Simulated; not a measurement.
# YSi2NiPt, r2SCAN: a self-consistent calculation at fixed positions

Program: an electronic-structure code (development build), plane waves with its own PAW datasets. The cell is a crystal's, with a point defect. It was generated, and needn't be a real material.

## Input

Lengths are in Å, energies in eV and positions fractional. Keys for the starting density, mixing and convergence are left out.

```yaml
crystal:
  lattice:
    - [-0.060288, 4.10877, -0.097795]
    - [4.180106, -0.060288, 0.030107]
    - [2.024403, 2.139575, -4.883616]
  atoms:
    - { symbol: "Y", position: [0.009809, 0.030678, 0.992805] }
    - { symbol: Si, position: [0.375062, 0.359588, 0.247301] }
    - { symbol: Si, position: [0.673761, 0.63082, 0.746918] }
    - { symbol: Ni, position: [0.758344, 0.2366, 0.482748] }
    - { symbol: Pt, position: [0.169424, 0.735632, 0.504475] }
kpoints:
  mp_grid: { grid: [5, 5, 4], shift: [0.0, 0.0, 0.5] }
magnetization:
  spin_polarized: false
scf:
  occupations: { method: gaussian, width: 0.0126 }
  lower_state_search: "off"
hamiltonian:
  pseudopotentials: { kind: paw }
  xc: r2scan
basis:
  ecutwfc: 500
```

## Result

- Free energy: -23522.3893 eV per cell, -4704.4779 eV per atom (its zero depends on the PAW datasets)
- Energy extrapolated to zero smearing: -23522.3891 eV per cell
- Valence electrons: 55
- k-points at the start of the run: 50
- Spin: not polarised

Electrons near each atom are the smooth valence density's integral over a sphere (radii in Å: Y 1.40, Si 1.40, Ni 1.38, Pt 1.40). The spheres may overlap, only waves up to 11 Å⁻¹ are summed, and the values aren't ionic charges.

| Atom | Electrons |
|---|---|
| Y 1 | 8.81 |
| Si 2 | 3.76 |
| Si 3 | 4.85 |
| Ni 4 | 17.88 |
| Pt 5 | 17.62 |

Long-wave Fourier components of the smooth valence density, as its integral over the cell times exp(-iG·r), in electrons:

| h k l | d, Å | Re | Im |
|---|---|---|---|
| 0 0 1 | 4.845 | -22.8 | -0.95 |
| 0 1 0 | 3.856 | 4.15 | -3.35 |
| 1 0 1 | 3.845 | -1.55 | -3.15 |
| 0 1 1 | 3.818 | 1.67 | 0.60 |
| 1 0 0 | 3.717 | 11.5 | 3.60 |
| 1 -1 0 | 2.971 | -16.2 | -2.30 |
| 1 1 1 | 2.887 | -15.4 | -8.88 |
| 1 0 2 | 2.599 | 7.04 | 4.06 |
| 1 -1 1 | 2.583 | 25.5 | 3.93 |
| 0 1 -1 | 2.572 | 6.53 | 2.35 |
| 0 1 2 | 2.539 | 8.35 | -3.16 |
| 1 1 2 | 2.507 | 23.9 | 7.02 |
| 1 -1 -1 | 2.485 | 23.8 | 1.27 |
| 1 0 -1 | 2.482 | -1.75 | -5.17 |

This state isn't known to be the ground state.
